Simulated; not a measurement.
# Ba3In2Br2O5, r2SCAN: a self-consistent calculation at fixed positions

Program: an electronic-structure code (development build), plane waves with its own PAW datasets. The cell is a known structure type with other elements put in, at an estimated volume, with no exact symmetry. It was generated, and needn't be a real material.

## Input

Lengths are in Å, energies in eV and positions fractional. Keys for the starting density, mixing and convergence are left out.

```yaml
crystal:
  lattice:
    - [-0.1010962, 4.09607511, -0.0339889]
    - [4.34408763, -0.1010962, 0.00757219]
    - [2.09848915, 2.10076493, -13.02958403]
  atoms:
    - { symbol: Ba, position: [0.469928, 0.496595, 0.003088] }
    - { symbol: Ba, position: [0.344346, 0.330406, 0.309882] }
    - { symbol: Ba, position: [0.647502, 0.635455, 0.697262] }
    - { symbol: In, position: [0.078163, 0.084779, 0.838747] }
    - { symbol: In, position: [0.934188, 0.935104, 0.151852] }
    - { symbol: Br, position: [0.227804, 0.207611, 0.583759] }
    - { symbol: Br, position: [0.786834, 0.786176, 0.413713] }
    - { symbol: O, position: [0.615192, 0.077003, 0.822105] }
    - { symbol: O, position: [0.134616, 0.579994, 0.819491] }
    - { symbol: O, position: [0.407058, 0.925192, 0.171737] }
    - { symbol: O, position: [0.900644, 0.420396, 0.178524] }
    - { symbol: O, position: [0.989919, 0.986942, 0.999424] }
kpoints:
  mp_grid: { grid: [5, 4, 2], shift: [0.5, 0.0, 0.0] }
magnetization:
  spin_polarized: false
scf:
  occupations: { method: fermi_dirac, width: 0.014 }
  lower_state_search: "off"
hamiltonian:
  pseudopotentials: { kind: paw }
  xc: r2scan
basis:
  ecutwfc: 500
```

## Result

- Free energy: -37560.7682 eV per cell, -3130.0640 eV per atom (its zero depends on the PAW datasets)
- Energy extrapolated to zero smearing: -37560.7682 eV per cell
- Valence electrons: 100
- k-points at the start of the run: 22
- Spin: not polarised

Electrons near each atom are the smooth valence density's integral over a sphere (radii in Å: Ba 1.40, In 1.40, Br 1.40, O 0.95). The spheres may overlap, only waves up to 11 Å⁻¹ are summed, and the values aren't ionic charges.

| Atom | Electrons |
|---|---|
| Ba 1 | 7.33 |
| Ba 2 | 7.40 |
| Ba 3 | 7.45 |
| In 4 | 11.79 |
| In 5 | 11.84 |
| Br 6 | 6.16 |
| Br 7 | 6.17 |
| O 8 | 5.75 |
| O 9 | 5.71 |
| O 10 | 5.73 |
| O 11 | 5.68 |
| O 12 | 5.75 |

Long-wave Fourier components of the smooth valence density, as its integral over the cell times exp(-iG·r), in electrons:

| h k l | d, Å | Re | Im |
|---|---|---|---|
| 0 0 1 | 13.015 | 21.6 | 0.43 |
| 0 0 2 | 6.508 | -15.3 | -0.55 |
| 0 0 3 | 4.338 | -18.6 | -3.40 |
| 0 1 0 | 4.283 | 12.6 | -1.42 |
| 0 1 1 | 4.279 | 12.6 | -0.51 |
| 1 0 1 | 4.053 | 13.1 | -1.38 |
| 1 0 0 | 4.033 | 11.6 | -1.79 |
| 0 1 -1 | 3.886 | 6.62 | 1.21 |
| 0 1 2 | 3.877 | 5.49 | 0.92 |
| 1 0 2 | 3.724 | 4.73 | -0.38 |
| 1 0 -1 | 3.678 | 5.66 | 0.07 |
| 0 1 -2 | 3.338 | -5.10 | 1.81 |
| 0 1 3 | 3.329 | -5.84 | 0.24 |
| 0 0 4 | 3.254 | -9.74 | -2.04 |

This state isn't known to be the ground state.
